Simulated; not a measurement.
# FeO3Ba, HSE06: a self-consistent calculation at fixed positions

Program: an electronic-structure code (development build), plane waves with its own PAW datasets. The cell is strained, with displaced atoms. It was generated, and needn't be a real material.

## Input

Lengths are in Å, energies in eV and positions fractional. Keys for the starting density, mixing and convergence are left out.

```yaml
crystal:
  lattice:
    - [4.056411, -0.014781, -0.011753]
    - [-0.014781, 4.066685, -0.001287]
    - [-0.011753, -0.001287, 4.095157]
  atoms:
    - { symbol: Fe, position: [0.488549, 0.498535, 0.485748], spin: 4.0 }
    - { symbol: O, position: [0.50066, 0.499049, 0.000366] }
    - { symbol: O, position: [0.009018, 0.505439, 0.502395] }
    - { symbol: O, position: [0.497878, 0.005287, 0.503512] }
    - { symbol: Ba, position: [0.998587, 0.002032, 0.992372] }
kpoints:
  mp_grid: { grid: [5, 5, 5], shift: [0, 0, 0] }
magnetization:
  spin_polarized: true
scf:
  occupations: { method: fermi_dirac, width: 0.0207 }
hamiltonian:
  pseudopotentials: { kind: paw }
  xc: hse06
basis:
  ecutwfc: 420
```

## Result

- Free energy: -12136.9404 eV per cell, -2427.3881 eV per atom (its zero depends on the PAW datasets)
- Energy extrapolated to zero smearing: -12136.9396 eV per cell
- Valence electrons: 44
- k-points at the start of the run: 63
- Spin: collinear
- Total spin moment of the cell: about 4.0 μB

Electrons near each atom are the smooth valence density's integral over a sphere (radii in Å: Fe 1.40, O 0.95, Ba 1.40). The spheres may overlap, only waves up to 11 Å⁻¹ are summed, and the values aren't ionic charges. The spin moments are the program's own, from other spheres that don't overlap.

| Atom | Electrons | Spin moment, μB |
|---|---|---|
| Fe 1 | 15.62 | 3.69 |
| O 2 | 5.63 | -0.01 |
| O 3 | 5.63 | 0.01 |
| O 4 | 5.63 | -0.01 |
| Ba 5 | 7.39 | 0.00 |

Long-wave Fourier components of the smooth valence density, as the integral over the cell of the density times exp(-iG·r), in electrons:

| h k l | d, Å | Re | Im |
|---|---|---|---|
| 0 0 1 | 4.095 | -12.5 | -0.71 |
| 0 1 0 | 4.067 | -12.5 | -0.22 |
| 1 0 0 | 4.056 | -12.5 | -1.22 |
| 1 0 -1 | 2.890 | 9.60 | 0.04 |
| 0 1 -1 | 2.886 | 9.54 | -1.14 |
| 0 1 1 | 2.885 | 9.53 | 1.21 |
| 1 -1 0 | 2.882 | 9.56 | 0.61 |
| 1 0 1 | 2.874 | 9.41 | 2.25 |
| 1 1 0 | 2.861 | 9.49 | 1.38 |
| 1 -1 -1 | 2.361 | 3.46 | 0.41 |
| 1 -1 1 | 2.353 | 3.54 | -1.43 |
| 1 1 -1 | 2.351 | 3.41 | -0.28 |
| 1 1 1 | 2.341 | 3.49 | -2.10 |
| 0 0 2 | 2.048 | 18.7 | 1.36 |

This state isn't known to be the ground state. A hybrid can settle in a wrong state on a partly filled d or f shell, so these values are doubtful.
